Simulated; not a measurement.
# Hf2Al2La, PBEsol: a self-consistent calculation at fixed positions

Program: an electronic-structure code (development build), plane waves with its own PAW datasets. The cell is a known structure type with other elements put in, then strained and with its atoms displaced. It was generated, and needn't be a real material.

## Input

Lengths are in Å, energies in eV and positions fractional. Keys for the starting density, mixing and convergence are left out.

```yaml
crystal:
  lattice:
    - [2.225084, 3.874957, -0.007061]
    - [-2.236825, 3.881736, 0.009294]
    - [-0.026694, 0.002104, 7.259718]
  atoms:
    - { symbol: Hf, position: [0.330733, 0.332092, 0.270295] }
    - { symbol: Hf, position: [0.668779, 0.661538, 0.724004] }
    - { symbol: Al, position: [0.340171, 0.324509, 0.630309] }
    - { symbol: Al, position: [0.652221, 0.66311, 0.358465] }
    - { symbol: La, position: [0.976317, 0.011243, 0.994638] }
kpoints:
  mp_grid: { grid: [5, 5, 3], shift: [0.0, 0.5, 0.5] }
magnetization:
  spin_polarized: false
scf:
  occupations: { method: gaussian, width: 0.0234 }
  lower_state_search: "off"
hamiltonian:
  pseudopotentials: { kind: paw }
  xc: pbesol
basis:
  ecutwfc: 420
```

## Result

- Free energy: -38402.8679 eV per cell, -7680.5736 eV per atom (its zero depends on the PAW datasets)
- Energy extrapolated to zero smearing: -38402.8663 eV per cell
- Valence electrons: 69
- k-points at the start of the run: 38
- Spin: not polarised

Electrons near each atom are the smooth valence density's integral over a sphere (radii in Å: Hf 1.40, Al 1.40, La 1.40). The spheres may overlap, only waves up to 11 Å⁻¹ are summed, and the values aren't ionic charges.

| Atom | Electrons |
|---|---|
| Hf 1 | 24.09 |
| Hf 2 | 24.08 |
| Al 3 | 2.31 |
| Al 4 | 2.30 |
| La 5 | 8.32 |

Long-wave Fourier components of the smooth valence density, as its integral over the cell times exp(-iG·r), in electrons:

| h k l | d, Å | Re | Im |
|---|---|---|---|
| 0 0 1 | 7.260 | -1.02 | 0.07 |
| 1 1 0 | 3.878 | -15.3 | -0.04 |
| 0 1 0 | 3.873 | -15.7 | -0.87 |
| 1 0 0 | 3.862 | -15.0 | 0.79 |
| 0 0 2 | 3.630 | -32.1 | -0.98 |
| 0 1 1 | 3.426 | -22.7 | -1.16 |
| 1 1 1 | 3.422 | 39.0 | 1.84 |
| 1 1 -1 | 3.420 | -22.9 | 0.16 |
| 1 0 -1 | 3.418 | 39.4 | 0.00 |
| 0 1 -1 | 3.408 | 38.8 | -0.45 |
| 1 0 1 | 3.401 | -23.3 | 0.40 |
| 0 1 2 | 2.657 | 26.2 | 1.27 |
| 1 0 -2 | 2.653 | 10.4 | -0.01 |
| 1 1 2 | 2.651 | 10.8 | 0.94 |

This state isn't known to be the ground state.
